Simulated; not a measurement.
# Sr8O16Pb4, r2SCAN: a self-consistent calculation at fixed positions

Program: an electronic-structure code (development build), plane waves with its own PAW datasets. The cell is strained, with displaced atoms. It was generated, and needn't be a real material.

## Input

Lengths are in Å, energies in eV and positions fractional. Keys for the starting density, mixing and convergence are left out.

```yaml
crystal:
  lattice:
    - [6.2685, 0.108803, -0.091443]
    - [0.125864, 9.872679, 3.206246]
    - [-0.103938, -0.113975, 6.740277]
  atoms:
    - { symbol: Sr, position: [0.049362, 0.320958, 0.070668] }
    - { symbol: Sr, position: [0.080436, 0.325967, 0.582824] }
    - { symbol: Sr, position: [0.918256, 0.674355, 0.417761] }
    - { symbol: Sr, position: [0.913026, 0.691907, 0.898616] }
    - { symbol: Sr, position: [0.591362, 0.18348, 0.162232] }
    - { symbol: Sr, position: [0.603457, 0.18531, 0.665288] }
    - { symbol: Sr, position: [0.444073, 0.81424, 0.321506] }
    - { symbol: Sr, position: [0.447521, 0.823833, 0.833326] }
    - { symbol: O, position: [0.343004, 0.326283, 0.345445] }
    - { symbol: O, position: [0.367042, 0.30112, 0.87062] }
    - { symbol: O, position: [0.639404, 0.698681, 0.152126] }
    - { symbol: O, position: [0.645929, 0.658747, 0.656747] }
    - { symbol: O, position: [0.839466, 0.172003, 0.398613] }
    - { symbol: O, position: [0.865731, 0.189627, 0.898967] }
    - { symbol: O, position: [0.118822, 0.812031, 0.085702] }
    - { symbol: O, position: [0.125999, 0.798351, 0.609948] }
    - { symbol: O, position: [0.21981, 0.049115, 0.198109] }
    - { symbol: O, position: [0.229084, 0.054479, 0.709256] }
    - { symbol: O, position: [0.784028, 0.94287, 0.283838] }
    - { symbol: O, position: [0.779931, 0.960725, 0.759567] }
    - { symbol: O, position: [0.724902, 0.469259, 0.99768] }
    - { symbol: O, position: [0.713106, 0.456229, 0.514993] }
    - { symbol: O, position: [0.268541, 0.556642, 0.477297] }
    - { symbol: O, position: [0.268933, 0.54751, 0.972828] }
    - { symbol: Pb, position: [0.01975, 0.996178, 0.003848] }
    - { symbol: Pb, position: [0.008318, 0.004981, 0.506895] }
    - { symbol: Pb, position: [0.512532, 0.496648, 0.229213] }
    - { symbol: Pb, position: [0.510538, 0.490428, 0.764835] }
kpoints:
  mp_grid: { grid: [3, 2, 3], shift: [0.0, 0.5, 0.5] }
magnetization:
  spin_polarized: false
scf:
  occupations: { method: fermi_dirac }
  lower_state_search: "off"
hamiltonian:
  pseudopotentials: { kind: paw }
  xc: r2scan
basis:
  ecutwfc: 500
```

## Result

- Free energy: -85238.0995 eV per cell, -3044.2178 eV per atom (its zero depends on the PAW datasets)
- Energy extrapolated to zero smearing: -85238.0994 eV per cell
- Valence electrons: 232
- k-points at the start of the run: 9
- Spin: not polarised

Electrons near each atom are the smooth valence density's integral over a sphere (radii in Å: Sr 1.40, O 0.95, Pb 1.40). The spheres may overlap, only waves up to 11 Å⁻¹ are summed, and the values aren't ionic charges.

| Atom | Electrons |
|---|---|
| Sr 1 | 8.17 |
| Sr 2 | 8.14 |
| Sr 3 | 8.22 |
| Sr 4 | 8.23 |
| Sr 5 | 8.26 |
| Sr 6 | 8.23 |
| Sr 7 | 8.17 |
| Sr 8 | 8.12 |
| O 9 | 5.72 |
| O 10 | 5.72 |
| O 11 | 5.76 |
| O 12 | 5.83 |
| O 13 | 5.84 |
| O 14 | 5.78 |
| O 15 | 5.80 |
| O 16 | 5.68 |
| O 17 | 5.71 |
| O 18 | 5.67 |
| O 19 | 5.65 |
| O 20 | 5.69 |
| O 21 | 5.79 |
| O 22 | 5.68 |
| O 23 | 5.61 |
| O 24 | 5.64 |
| Pb 25 | 12.48 |
| Pb 26 | 12.35 |
| Pb 27 | 12.20 |
| Pb 28 | 12.51 |

Long-wave Fourier components of the smooth valence density, as the integral over the cell of the density times exp(-iG·r), in electrons:

| h k l | d, Å | Re | Im |
|---|---|---|---|
| 0 1 0 | 9.921 | -1.46 | 0.00 |
| 0 0 1 | 6.442 | 3.80 | 2.67 |
| 0 1 1 | 6.316 | 0.40 | -1.19 |
| 1 0 0 | 6.263 | 1.75 | 6.01 |
| 1 1 0 | 5.381 | 39.5 | -1.08 |
| 1 -1 0 | 5.216 | 41.0 | -2.36 |
| 0 2 0 | 4.960 | 11.5 | -1.49 |
| 0 1 -1 | 4.798 | -1.55 | 0.49 |
| 0 2 1 | 4.644 | 0.22 | 4.52 |
| 1 0 -1 | 4.581 | -1.65 | -3.13 |
| 1 -1 -1 | 4.484 | -0.87 | -1.97 |
| 1 1 1 | 4.411 | 1.39 | -2.58 |
| 1 0 1 | 4.406 | -2.99 | -0.29 |
| 1 2 0 | 3.956 | 16.2 | -3.10 |

This state isn't known to be the ground state.
